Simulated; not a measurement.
# B4Cl8H4, r2SCAN: a self-consistent calculation at fixed positions

Program: an electronic-structure code (development build), plane waves with its own PAW datasets. The cell is a known structure type with other elements put in, at an estimated volume. It was generated, and needn't be a real material.

## Input

Lengths are in Å, energies in eV and positions fractional. Keys for the starting density, mixing and convergence are left out.

```yaml
crystal:
  lattice:
    - [5.864643, 0.0, 0.0]
    - [2.932322, -5.641062, 0.0]
    - [0.574295, 0.0, -9.341474]
  atoms:
    - { symbol: B, position: [0.32971, 0.73732, 0.42199] }
    - { symbol: B, position: [0.93297, 0.73732, 0.07801] }
    - { symbol: B, position: [0.67029, 0.26268, 0.57801] }
    - { symbol: B, position: [0.06703, 0.26268, 0.92199] }
    - { symbol: Cl, position: [0.96452, 0.77844, 0.41871] }
    - { symbol: Cl, position: [0.25704, 0.77844, 0.08129] }
    - { symbol: Cl, position: [0.03548, 0.22156, 0.58129] }
    - { symbol: Cl, position: [0.74296, 0.22156, 0.91871] }
    - { symbol: Cl, position: [0.43754, 0.63738, 0.643] }
    - { symbol: Cl, position: [0.92508, 0.63738, 0.857] }
    - { symbol: Cl, position: [0.56246, 0.36262, 0.357] }
    - { symbol: Cl, position: [0.07492, 0.36262, 0.143] }
    - { symbol: H, position: [0.418, 0.88, 0.367] }
    - { symbol: H, position: [0.702, 0.88, 0.133] }
    - { symbol: H, position: [0.582, 0.12, 0.633] }
    - { symbol: H, position: [0.298, 0.12, 0.867] }
kpoints:
  mp_grid: { grid: [4, 3, 2], shift: [0.5, 0.0, 0.0] }
magnetization:
  spin_polarized: false
scf:
  occupations: { method: fermi_dirac }
  lower_state_search: "off"
hamiltonian:
  pseudopotentials: { kind: paw }
  xc: r2scan
basis:
  ecutwfc: 500
```

## Result

- Free energy: -9363.8094 eV per cell, -585.2381 eV per atom (its zero depends on the PAW datasets)
- Energy extrapolated to zero smearing: -9363.8094 eV per cell
- Valence electrons: 72
- k-points at the start of the run: 12
- Spin: not polarised

Electrons near each atom are the smooth valence density's integral over a sphere (radii in Å: B 1.15, Cl 1.28, H 0.66). The spheres may overlap, only waves up to 11 Å⁻¹ are summed, and the values aren't ionic charges.

| Atom | Electrons |
|---|---|
| B 1 | 2.44 |
| B 2 | 2.44 |
| B 3 | 2.44 |
| B 4 | 2.44 |
| Cl 5 | 6.18 |
| Cl 6 | 6.18 |
| Cl 7 | 6.18 |
| Cl 8 | 6.18 |
| Cl 9 | 6.15 |
| Cl 10 | 6.15 |
| Cl 11 | 6.15 |
| Cl 12 | 6.15 |
| H 13 | 0.69 |
| H 14 | 0.69 |
| H 15 | 0.69 |
| H 16 | 0.69 |

Long-wave Fourier components of the smooth valence density, as the integral over the cell of the density times exp(-iG·r), in electrons:

| h k l | d, Å | Re | Im |
|---|---|---|---|
| 0 1 0 | 5.641 | -8.95 | 0.00 |
| 1 0 0 | 5.196 | 9.93 | 0.00 |
| 1 1 0 | 5.196 | 9.93 | 0.00 |
| 0 1 1 | 4.829 | 3.09 | 0.00 |
| 0 1 -1 | 4.829 | -3.09 | 0.00 |
| 0 0 2 | 4.671 | 10.3 | 0.00 |
| 1 0 1 | 4.650 | 2.85 | 0.00 |
| 1 1 1 | 4.650 | -2.85 | 0.00 |
| 1 0 -1 | 4.439 | 12.1 | 0.00 |
| 1 1 -1 | 4.439 | -12.1 | 0.00 |
| 0 1 2 | 3.598 | 3.56 | 0.00 |
| 0 1 -2 | 3.598 | 3.56 | 0.00 |
| 1 0 2 | 3.572 | -5.29 | 0.00 |
| 1 1 2 | 3.572 | -5.29 | 0.00 |

This state isn't known to be the ground state.
